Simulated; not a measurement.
# Sr3P2O8, PBE: a self-consistent calculation at fixed positions

Program: an electronic-structure code (development build), plane waves with its own PAW datasets. The cell is strained, with displaced atoms. It was generated, and needn't be a real material.

## Input

Lengths are in Å, energies in eV and positions fractional. Keys for the starting density, mixing and convergence are left out.

```yaml
crystal:
  lattice:
    - [2.609416, 4.717882, 0.139751]
    - [-2.737454, 4.791805, 0.085178]
    - [0.109482, -3.010933, 6.617643]
  atoms:
    - { symbol: Sr, position: [0.999985, 0.006099, 0.004761] }
    - { symbol: Sr, position: [0.78985, 0.78111, 0.384918] }
    - { symbol: Sr, position: [0.220097, 0.19537, 0.616062] }
    - { symbol: P, position: [0.591231, 0.594926, 0.788257] }
    - { symbol: P, position: [0.414535, 0.407031, 0.216447] }
    - { symbol: O, position: [0.672482, 0.662661, 0.014508] }
    - { symbol: O, position: [0.329931, 0.329813, 0.985342] }
    - { symbol: O, position: [0.728241, 0.250818, 0.701985] }
    - { symbol: O, position: [0.734057, 0.729201, 0.704498] }
    - { symbol: O, position: [0.254538, 0.718346, 0.710849] }
    - { symbol: O, position: [0.270515, 0.740694, 0.296553] }
    - { symbol: O, position: [0.739418, 0.282358, 0.306231] }
    - { symbol: O, position: [0.281875, 0.282759, 0.311086] }
kpoints:
  mp_grid: { grid: [4, 4, 3], shift: [0.0, 0.5, 0.0] }
magnetization:
  spin_polarized: false
scf:
  occupations: { method: fermi_dirac }
  lower_state_search: "off"
hamiltonian:
  pseudopotentials: { kind: paw }
  xc: pbe
basis:
  ecutwfc: 420
```

## Result

- Free energy: -16700.6388 eV per cell, -1284.6645 eV per atom (its zero depends on the PAW datasets)
- Energy extrapolated to zero smearing: -16700.6388 eV per cell
- Valence electrons: 88
- k-points at the start of the run: 24
- Spin: not polarised

Electrons near each atom are the smooth valence density's integral over a sphere (radii in Å: Sr 1.40, P 1.39, O 0.95). The spheres may overlap, only waves up to 11 Å⁻¹ are summed, and the values aren't ionic charges.

| Atom | Electrons |
|---|---|
| Sr 1 | 8.03 |
| Sr 2 | 8.04 |
| Sr 3 | 8.03 |
| P 4 | 9.14 |
| P 5 | 9.56 |
| O 6 | 5.90 |
| O 7 | 5.86 |
| O 8 | 5.84 |
| O 9 | 5.80 |
| O 10 | 5.89 |
| O 11 | 5.90 |
| O 12 | 5.94 |
| O 13 | 5.84 |

Long-wave Fourier components of the smooth valence density, as the integral over the cell of the density times exp(-iG·r), in electrons:

| h k l | d, Å | Re | Im |
|---|---|---|---|
| 0 0 1 | 6.686 | -1.38 | 0.14 |
| 0 1 0 | 4.595 | -4.23 | -0.06 |
| 1 1 -1 | 4.573 | -1.43 | -0.07 |
| 1 0 0 | 4.527 | -3.94 | 0.09 |
| 1 1 0 | 4.374 | 2.78 | 0.52 |
| 0 1 -1 | 4.258 | 2.47 | -0.57 |
| 1 0 -1 | 4.119 | 2.89 | -0.21 |
| 1 0 1 | 3.463 | -4.05 | 0.23 |
| 0 1 1 | 3.443 | -4.54 | 1.47 |
| 1 1 -2 | 3.369 | -5.42 | -0.93 |
| 0 0 2 | 3.343 | -10.9 | 1.33 |
| 1 1 1 | 3.139 | 9.93 | -0.92 |
| 0 1 -2 | 3.048 | 8.59 | 0.28 |
| 1 0 -2 | 2.964 | 7.82 | 0.65 |

This state isn't known to be the ground state.
